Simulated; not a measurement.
# O4Cl2Zn2Bi2, PBE: a self-consistent calculation at fixed positions

Program: an electronic-structure code (development build), plane waves with its own PAW datasets. The cell is a known structure type with other elements put in, then strained and with its atoms displaced. It was generated, and needn't be a real material.

## Input

Lengths are in Å, energies in eV and positions fractional. Keys for the starting density, mixing and convergence are left out.

```yaml
crystal:
  lattice:
    - [7.501897, -0.00324, -0.001345]
    - [-0.001768, 4.083385, -0.000407]
    - [-1.198402, -6.6e-05, 5.863819]
  atoms:
    - { symbol: O, position: [0.864121, 0.296907, 0.535526] }
    - { symbol: O, position: [0.128741, 0.7232, 0.472488] }
    - { symbol: O, position: [0.405454, 0.253402, 0.56597] }
    - { symbol: O, position: [0.593268, 0.708876, 0.436493] }
    - { symbol: Cl, position: [0.833368, 0.772754, 0.023889] }
    - { symbol: Cl, position: [0.175333, 0.309023, 0.96351] }
    - { symbol: Zn, position: [0.915569, 0.707944, 0.695498] }
    - { symbol: Zn, position: [0.097161, 0.240412, 0.333498] }
    - { symbol: Bi, position: [0.596036, 0.293186, 0.303061] }
    - { symbol: Bi, position: [0.4184, 0.726938, 0.703019] }
kpoints:
  mp_grid: { grid: [3, 5, 3], shift: [0.5, 0.5, 0.0] }
magnetization:
  spin_polarized: false
scf:
  occupations: { method: fermi_dirac }
  lower_state_search: "off"
hamiltonian:
  pseudopotentials: { kind: paw }
  xc: pbe
basis:
  ecutwfc: 420
```

## Result

- Free energy: -35860.1767 eV per cell, -3586.0177 eV per atom (its zero depends on the PAW datasets)
- Energy extrapolated to zero smearing: -35860.1767 eV per cell
- Valence electrons: 92
- k-points at the start of the run: 23
- Spin: not polarised

Electrons near each atom are the smooth valence density's integral over a sphere (radii in Å: O 0.95, Cl 1.28, Zn 1.40, Bi 1.40). The spheres may overlap, only waves up to 11 Å⁻¹ are summed, and the values aren't ionic charges.

| Atom | Electrons |
|---|---|
| O 1 | 5.60 |
| O 2 | 5.54 |
| O 3 | 5.68 |
| O 4 | 5.79 |
| Cl 5 | 6.26 |
| Cl 6 | 6.21 |
| Zn 7 | 11.31 |
| Zn 8 | 10.96 |
| Bi 9 | 13.03 |
| Bi 10 | 12.76 |

Long-wave Fourier components of the smooth valence density, as its integral over the cell times exp(-iG·r), in electrons:

| h k l | d, Å | Re | Im |
|---|---|---|---|
| 1 0 0 | 7.350 | 0.71 | 0.23 |
| 0 0 1 | 5.864 | -26.3 | 1.77 |
| 1 0 -1 | 5.110 | 0.90 | -0.17 |
| 1 0 1 | 4.192 | 7.55 | 1.20 |
| 0 1 0 | 4.083 | -10.9 | 0.18 |
| 2 0 0 | 3.675 | 13.9 | -1.10 |
| 1 -1 0 | 3.571 | 6.50 | -1.63 |
| 1 1 0 | 3.568 | -5.04 | -1.22 |
| 2 0 -1 | 3.439 | 21.6 | -0.04 |
| 0 1 -1 | 3.351 | 29.0 | 3.81 |
| 0 1 1 | 3.351 | -20.7 | 0.22 |
| 1 -1 -1 | 3.191 | 6.70 | 5.66 |
| 1 1 -1 | 3.189 | -5.42 | 8.31 |
| 1 0 -2 | 2.933 | 1.99 | -2.24 |

This state isn't known to be the ground state.
